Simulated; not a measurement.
# La4Pb2Zn9, PBE: a self-consistent calculation at fixed positions

Program: an electronic-structure code (development build), plane waves with its own PAW datasets. The cell is a crystal's, with a point defect. It was generated, and needn't be a real material.

## Input

Lengths are in Å, energies in eV and positions fractional. Keys for the starting density, mixing and convergence are left out.

```yaml
crystal:
  lattice:
    - [4.620638, -0.053741, -0.114019]
    - [2.409644, -8.467886, 0.057418]
    - [0.229592, 0.124668, -9.654327]
  atoms:
    - { symbol: La, position: [0.769355, 0.410195, 0.782647] }
    - { symbol: La, position: [0.213684, 0.568231, 0.272538] }
    - { symbol: La, position: [0.067802, 0.988899, 0.032918] }
    - { symbol: La, position: [0.944992, 0.037408, 0.505528] }
    - { symbol: Pb, position: [0.454594, 0.117616, 0.771299] }
    - { symbol: Pb, position: [0.575898, 0.887526, 0.277327] }
    - { symbol: Zn, position: [0.186445, 0.619622, 0.943521] }
    - { symbol: Zn, position: [0.831401, 0.394404, 0.396206] }
    - { symbol: Zn, position: [0.842004, 0.364366, 0.112514] }
    - { symbol: Zn, position: [0.17328, 0.646094, 0.623243] }
    - { symbol: Zn, position: [0.332501, 0.334804, 0.00211] }
    - { symbol: Zn, position: [0.652857, 0.68008, 0.476425] }
    - { symbol: Zn, position: [0.700064, 0.662928, 0.037211] }
    - { symbol: Zn, position: [0.36967, 0.301907, 0.531212] }
    - { symbol: Zn, position: [0.671382, 0.772024, 0.740307] }
kpoints:
  mp_grid: { grid: [4, 2, 2], shift: [0.5, 0.5, 0.0] }
magnetization:
  spin_polarized: false
scf:
  occupations: { method: methfessel_paxton, width: 0.0106 }
  lower_state_search: "off"
hamiltonian:
  pseudopotentials: { kind: paw }
  xc: pbe
basis:
  ecutwfc: 420
```

## Result

- Free energy: -78688.0260 eV per cell, -5245.8684 eV per atom (its zero depends on the PAW datasets)
- Energy extrapolated to zero smearing: -78688.0259 eV per cell
- Valence electrons: 180
- k-points at the start of the run: 8
- Spin: not polarised

Electrons near each atom are the smooth valence density's integral over a sphere (radii in Å: La 1.40, Pb 1.40, Zn 1.40). The spheres may overlap, only waves up to 11 Å⁻¹ are summed, and the values aren't ionic charges.

| Atom | Electrons |
|---|---|
| La 1 | 8.21 |
| La 2 | 8.23 |
| La 3 | 8.11 |
| La 4 | 8.17 |
| Pb 5 | 12.17 |
| Pb 6 | 12.18 |
| Zn 7 | 11.36 |
| Zn 8 | 11.27 |
| Zn 9 | 11.29 |
| Zn 10 | 11.16 |
| Zn 11 | 11.33 |
| Zn 12 | 11.32 |
| Zn 13 | 11.30 |
| Zn 14 | 11.15 |
| Zn 15 | 11.12 |

Long-wave Fourier components of the smooth valence density, as its integral over the cell times exp(-iG·r), in electrons:

| h k l | d, Å | Re | Im |
|---|---|---|---|
| 0 0 1 | 9.643 | 1.41 | 5.07 |
| 0 1 0 | 8.437 | -29.1 | 8.95 |
| 0 1 -1 | 6.438 | -5.73 | -6.40 |
| 0 1 1 | 6.265 | -4.93 | 2.35 |
| 0 0 2 | 4.822 | 20.5 | -2.86 |
| 1 1 0 | 4.480 | -21.2 | -2.18 |
| 1 0 0 | 4.425 | -11.1 | 11.0 |
| 0 1 -2 | 4.236 | -19.6 | -8.63 |
| 0 2 0 | 4.218 | -12.8 | -0.22 |
| 0 1 2 | 4.138 | -18.0 | -7.91 |
| 1 1 1 | 4.127 | -17.8 | -4.77 |
| 1 0 1 | 4.107 | 15.5 | -15.8 |
| 1 1 -1 | 4.002 | 18.3 | 5.64 |
| 1 0 -1 | 3.942 | -5.50 | 1.18 |

This state isn't known to be the ground state.
